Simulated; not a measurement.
# Sn2HgS4, a composed functional: a self-consistent calculation at fixed positions

Program: an electronic-structure code (development build), plane waves with its own PAW datasets. The cell is a known structure type with other elements put in, then strained and with its atoms displaced. It was generated, and needn't be a real material.

## Input

Lengths are in Å, energies in eV and positions fractional. Keys for the starting density, mixing and convergence are left out.

```yaml
crystal:
  lattice:
    - [-0.022334, 5.870104, -0.027229]
    - [5.746247, -0.022334, -0.024787]
    - [2.885127, 2.949338, -5.487829]
  atoms:
    - { symbol: Sn, position: [0.494519, 0.49974, 0.99605] }
    - { symbol: Hg, position: [0.005455, 0.999332, 0.992245] }
    - { symbol: Sn, position: [0.760031, 0.24521, 0.489769] }
    - { symbol: S, position: [0.388728, 0.413334, 0.731561] }
    - { symbol: S, position: [0.577431, 0.117714, 0.272727] }
    - { symbol: S, position: [0.879845, 0.85551, 0.717274] }
    - { symbol: S, position: [0.150004, 0.60608, 0.257801] }
kpoints:
  mp_grid: { grid: [4, 4, 4], shift: [0.5, 0.0, 0.0] }
magnetization:
  spin_polarized: false
scf:
  occupations: { method: fermi_dirac }
  lower_state_search: "off"
hamiltonian:
  pseudopotentials: { kind: paw }
  xc:
    exchange: { pbe: { weight: 1.0, kappa: 1.133, mu: 0.1167 } }
    correlation: lyp
basis:
  ecutwfc: 420
```

## Result

- Free energy: -29022.4869 eV per cell, -4146.0696 eV per atom (its zero depends on the PAW datasets)
- Energy extrapolated to zero smearing: -29022.4334 eV per cell
- Valence electrons: 72
- k-points at the start of the run: 32
- Spin: not polarised

Electrons near each atom are the smooth valence density's integral over a sphere (radii in Å: Sn 1.40, Hg 1.40, S 1.32). The spheres may overlap, only waves up to 11 Å⁻¹ are summed, and the values aren't ionic charges.

| Atom | Electrons |
|---|---|
| Sn 1 | 12.46 |
| Hg 2 | 18.53 |
| Sn 3 | 12.35 |
| S 4 | 5.32 |
| S 5 | 5.30 |
| S 6 | 5.34 |
| S 7 | 5.38 |

Long-wave Fourier components of the smooth valence density, as its integral over the cell times exp(-iG·r), in electrons:

| h k l | d, Å | Re | Im |
|---|---|---|---|
| 0 0 1 | 5.462 | 14.6 | 0.31 |
| 1 0 1 | 5.191 | 4.10 | -10.9 |
| 1 0 0 | 5.151 | 4.76 | 8.79 |
| 0 1 1 | 5.103 | 2.71 | 10.6 |
| 0 1 0 | 5.067 | 4.61 | -10.0 |
| 1 -1 0 | 4.122 | 15.4 | 0.77 |
| 1 1 1 | 4.090 | 15.3 | 0.70 |
| 1 1 2 | 3.294 | 31.7 | -9.32 |
| 1 -1 1 | 3.291 | 30.5 | 12.3 |
| 1 -1 -1 | 3.289 | 30.3 | -14.1 |
| 1 1 0 | 3.254 | 30.4 | 11.3 |
| 1 0 2 | 3.107 | 5.20 | 8.48 |
| 0 1 2 | 3.088 | 7.64 | -7.56 |
| 1 0 -1 | 3.081 | 4.59 | -10.2 |

This state isn't known to be the ground state.
